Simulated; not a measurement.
# N4Sr4, r2SCAN: a self-consistent calculation at fixed positions

Program: an electronic-structure code (development build), plane waves with its own PAW datasets. The cell matches entry 1534681 of the Crystallography Open Database, at 0.964 times its volume per atom.

## Input

Lengths are in Å, energies in eV and positions fractional. Keys for the starting density, mixing and convergence are left out.

```yaml
crystal:
  lattice:
    - [6.64815066, 1.88163408, 0.0]
    - [6.64815066, -1.88163408, 0.0]
    - [0.54566203, 0.0, -6.61858466]
  atoms:
    - { symbol: "N", position: [0.0221, 0.0221, 0.9167] }
    - { symbol: "N", position: [0.9779, 0.9779, 0.0833] }
    - { symbol: Sr, position: [0.3559, 0.3559, 0.908] }
    - { symbol: Sr, position: [0.6441, 0.6441, 0.092] }
    - { symbol: "N", position: [0.2441, 0.2441, 0.2514] }
    - { symbol: "N", position: [0.7559, 0.7559, 0.7486] }
    - { symbol: Sr, position: [0.154, 0.154, 0.6074] }
    - { symbol: Sr, position: [0.846, 0.846, 0.3926] }
kpoints:
  mp_grid: { grid: [5, 5, 3], shift: [0.5, 0.5, 0.5] }
magnetization:
  spin_polarized: false
scf:
  occupations: { method: cold, width: 0.0388 }
  lower_state_search: "off"
hamiltonian:
  pseudopotentials: { kind: paw }
  xc: r2scan
basis:
  ecutwfc: 500
```

## Result

- Free energy: -15764.8545 eV per cell, -1970.6068 eV per atom (its zero depends on the PAW datasets)
- Energy extrapolated to zero smearing: -15764.8543 eV per cell
- Valence electrons: 60
- k-points at the start of the run: 24
- Spin: not polarised

Electrons near each atom are the smooth valence density's integral over a sphere (radii in Å: N 1.02, Sr 1.40). The spheres may overlap, only waves up to 11 Å⁻¹ are summed, and the values aren't ionic charges.

| Atom | Electrons |
|---|---|
| N 1 | 5.40 |
| N 2 | 5.40 |
| Sr 3 | 8.15 |
| Sr 4 | 8.15 |
| N 5 | 4.75 |
| N 6 | 4.75 |
| Sr 7 | 8.18 |
| Sr 8 | 8.18 |

Long-wave Fourier components of the smooth valence density, as its integral over the cell times exp(-iG·r), in electrons:

| h k l | d, Å | Re | Im |
|---|---|---|---|
| 1 1 0 | 6.626 | -10.8 | 0.00 |
| 0 0 1 | 6.619 | 8.88 | 0.00 |
| 1 1 1 | 4.888 | 9.70 | 0.00 |
| 1 1 -1 | 4.501 | 6.88 | 0.00 |
| 0 1 0 | 3.620 | 7.37 | 0.00 |
| 1 0 0 | 3.620 | 7.37 | 0.00 |
| 2 2 0 | 3.313 | -3.26 | 0.00 |
| 0 0 2 | 3.309 | 1.89 | 0.00 |
| 0 1 1 | 3.207 | -1.38 | 0.00 |
| 1 0 1 | 3.207 | -1.38 | 0.00 |
| 0 1 -1 | 3.147 | -5.95 | 0.00 |
| 1 0 -1 | 3.147 | -5.95 | 0.00 |
| 2 2 1 | 3.065 | 4.64 | 0.00 |
| 1 1 2 | 3.063 | -6.93 | 0.00 |

This state isn't known to be the ground state.
